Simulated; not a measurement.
# Cs2La2Cd2As6, a composed functional: a self-consistent calculation at fixed positions

Program: an electronic-structure code (development build), plane waves with its own PAW datasets. The cell is a known structure type with other elements put in, at an estimated volume. It was generated, and needn't be a real material.

## Input

Lengths are in Å, energies in eV and positions fractional. Keys for the starting density, mixing and convergence are left out.

```yaml
crystal:
  lattice:
    - [4.220908, 0.0, 0.0]
    - [2.110454, -7.928063, 0.0]
    - [0.0, 0.0, -11.066824]
  atoms:
    - { symbol: Cs, position: [0.24779, 0.50442, 0.75] }
    - { symbol: Cs, position: [0.75221, 0.49558, 0.25] }
    - { symbol: La, position: [0.5, 0.0, 0.5] }
    - { symbol: La, position: [0.5, 0.0, 0.0] }
    - { symbol: Cd, position: [0.04068, 0.91864, 0.25] }
    - { symbol: Cd, position: [0.95932, 0.08136, 0.75] }
    - { symbol: As, position: [0.12335, 0.7533, 0.45478] }
    - { symbol: As, position: [0.87665, 0.2467, 0.95478] }
    - { symbol: As, position: [0.87665, 0.2467, 0.54522] }
    - { symbol: As, position: [0.12335, 0.7533, 0.04522] }
    - { symbol: As, position: [0.43613, 0.12774, 0.25] }
    - { symbol: As, position: [0.56387, 0.87226, 0.75] }
kpoints:
  mp_grid: { grid: [5, 3, 2], shift: [0.0, 0.5, 0.5] }
magnetization:
  spin_polarized: false
scf:
  occupations: { method: fermi_dirac }
  lower_state_search: "off"
hamiltonian:
  pseudopotentials: { kind: paw }
  xc: { exchange: r2scan, correlation: pbesol }
basis:
  ecutwfc: 500
```

## Result

- Free energy: -69722.7271 eV per cell, -5810.2273 eV per atom (its zero depends on the PAW datasets)
- Energy extrapolated to zero smearing: -69722.5488 eV per cell
- Valence electrons: 170
- k-points at the start of the run: 8
- Spin: not polarised

Electrons near each atom are the smooth valence density's integral over a sphere (radii in Å: Cs 1.40, La 1.40, Cd 1.40, As 1.40). The spheres may overlap, only waves up to 11 Å⁻¹ are summed, and the values aren't ionic charges.

| Atom | Electrons |
|---|---|
| Cs 1 | 6.71 |
| Cs 2 | 6.71 |
| La 3 | 8.30 |
| La 4 | 8.30 |
| Cd 5 | 18.88 |
| Cd 6 | 18.88 |
| As 7 | 14.01 |
| As 8 | 14.01 |
| As 9 | 14.01 |
| As 10 | 14.01 |
| As 11 | 14.09 |
| As 12 | 14.09 |

Long-wave Fourier components of the smooth valence density, as its integral over the cell times exp(-iG·r), in electrons:

| h k l | d, Å | Re | Im |
|---|---|---|---|
| 0 1 0 | 7.928 | 56.9 | 0.00 |
| 0 1 1 | 6.445 | 13.0 | 0.00 |
| 0 1 -1 | 6.445 | -13.0 | 0.00 |
| 0 0 2 | 5.533 | -13.7 | 0.00 |
| 0 1 2 | 4.537 | -21.2 | 0.00 |
| 0 1 -2 | 4.537 | -21.2 | 0.00 |
| 1 0 0 | 4.079 | 30.8 | 0.00 |
| 1 1 0 | 4.079 | 30.8 | 0.00 |
| 0 2 0 | 3.964 | -10.7 | 0.00 |
| 1 0 1 | 3.827 | -17.1 | 0.00 |
| 1 0 -1 | 3.827 | 17.1 | 0.00 |
| 1 1 1 | 3.827 | 17.1 | 0.00 |
| 1 1 -1 | 3.827 | -17.1 | 0.00 |
| 0 2 1 | 3.732 | 4.10 | 0.00 |

This state isn't known to be the ground state.
